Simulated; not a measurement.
# Mo2O8Cl2Fe2, PBE: a self-consistent calculation at fixed positions

Program: an electronic-structure code (development build), plane waves with its own PAW datasets. The cell is disordered. It was generated, and needn't be a real material.

## Input

Lengths are in Å, energies in eV and positions fractional. Keys for the starting density, mixing and convergence are left out.

```yaml
crystal:
  lattice:
    - [5.971378, -0.786273, 1.231283]
    - [-0.619378, 6.037004, -1.124154]
    - [-1.069349, -0.063338, 6.797574]
  atoms:
    - { symbol: Mo, position: [0.801576, 0.501124, 0.847617], spin: 2.0 }
    - { symbol: Mo, position: [0.145409, 0.960124, 0.670403], spin: -2.0 }
    - { symbol: O, position: [0.029899, 0.170324, 0.247891], spin: 0.0 }
    - { symbol: O, position: [0.523576, 0.858782, 0.799319], spin: 0.0 }
    - { symbol: O, position: [0.623048, 0.211874, 0.139769], spin: 0.0 }
    - { symbol: O, position: [0.336122, 0.408941, 0.830309], spin: 0.0 }
    - { symbol: O, position: [0.884627, 0.202043, 0.527796], spin: 0.0 }
    - { symbol: O, position: [0.519689, 0.361159, 0.518496], spin: 0.0 }
    - { symbol: O, position: [0.167284, 0.504025, 0.563325], spin: 0.0 }
    - { symbol: O, position: [0.881182, 0.113374, 0.967647], spin: 0.0 }
    - { symbol: Cl, position: [0.266858, 0.942057, 0.088313], spin: 0.0 }
    - { symbol: Cl, position: [0.538547, 0.977336, 0.388326], spin: 0.0 }
    - { symbol: Fe, position: [0.895707, 0.580919, 0.315706], spin: 4.0 }
    - { symbol: Fe, position: [0.381452, 0.506566, 0.218414], spin: -4.0 }
kpoints:
  mp_grid: { grid: [3, 3, 3], shift: [0.0, 0.0, 0.5] }
magnetization:
  spin_polarized: true
scf:
  occupations: { method: cold, width: 0.1613 }
hamiltonian:
  pseudopotentials: { kind: paw }
  xc: pbe
basis:
  ecutwfc: 420
```

## Result

- Free energy: -25531.6784 eV per cell, -1823.6913 eV per atom (its zero depends on the PAW datasets)
- Energy extrapolated to zero smearing: -25531.6783 eV per cell
- Valence electrons: 122
- k-points at the start of the run: 14
- Spin: collinear
- Total spin moment of the cell: about -6.1 μB

Electrons near each atom are the smooth valence density's integral over a sphere (radii in Å: Mo 1.40, O 0.95, Cl 1.28, Fe 1.40). The spheres may overlap, only waves up to 11 Å⁻¹ are summed, and the values aren't ionic charges. The spin moments are the program's own, from other spheres that don't overlap.

| Atom | Electrons | Spin moment, μB |
|---|---|---|
| Mo 1 | 11.82 | 2.96 |
| Mo 2 | 11.82 | 2.79 |
| O 3 | 5.20 | -0.29 |
| O 4 | 5.15 | -1.37 |
| O 5 | 5.24 | -0.97 |
| O 6 | 5.23 | -0.92 |
| O 7 | 5.21 | 0.25 |
| O 8 | 5.22 | -1.08 |
| O 9 | 5.23 | -0.29 |
| O 10 | 5.18 | -1.03 |
| Cl 11 | 5.99 | -0.26 |
| Cl 12 | 6.00 | -0.18 |
| Fe 13 | 14.60 | -3.41 |
| Fe 14 | 14.52 | -3.57 |

Long-wave Fourier components of the smooth valence density, as its integral over the cell times exp(-iG·r), in electrons:

| h k l | d, Å | Re | Im |
|---|---|---|---|
| 0 0 1 | 6.777 | -4.01 | -9.04 |
| 1 0 0 | 5.938 | 3.82 | -1.40 |
| 0 1 0 | 5.878 | -16.4 | -8.69 |
| 0 1 -1 | 4.860 | 4.07 | -13.6 |
| 1 -1 0 | 4.839 | -2.74 | -6.89 |
| 1 0 1 | 4.473 | -5.11 | 6.99 |
| 1 0 -1 | 4.459 | -7.79 | -0.53 |
| 1 -1 1 | 4.228 | 8.02 | 3.21 |
| 0 1 1 | 4.114 | -0.20 | 11.8 |
| 1 1 0 | 3.729 | 8.76 | -5.30 |
| 1 -1 -1 | 3.701 | -1.67 | 1.00 |
| 1 1 -1 | 3.420 | -5.90 | -6.23 |
| 0 0 2 | 3.389 | -19.4 | 3.19 |
| 0 1 -2 | 3.174 | 20.9 | 3.08 |

This state isn't known to be the ground state.
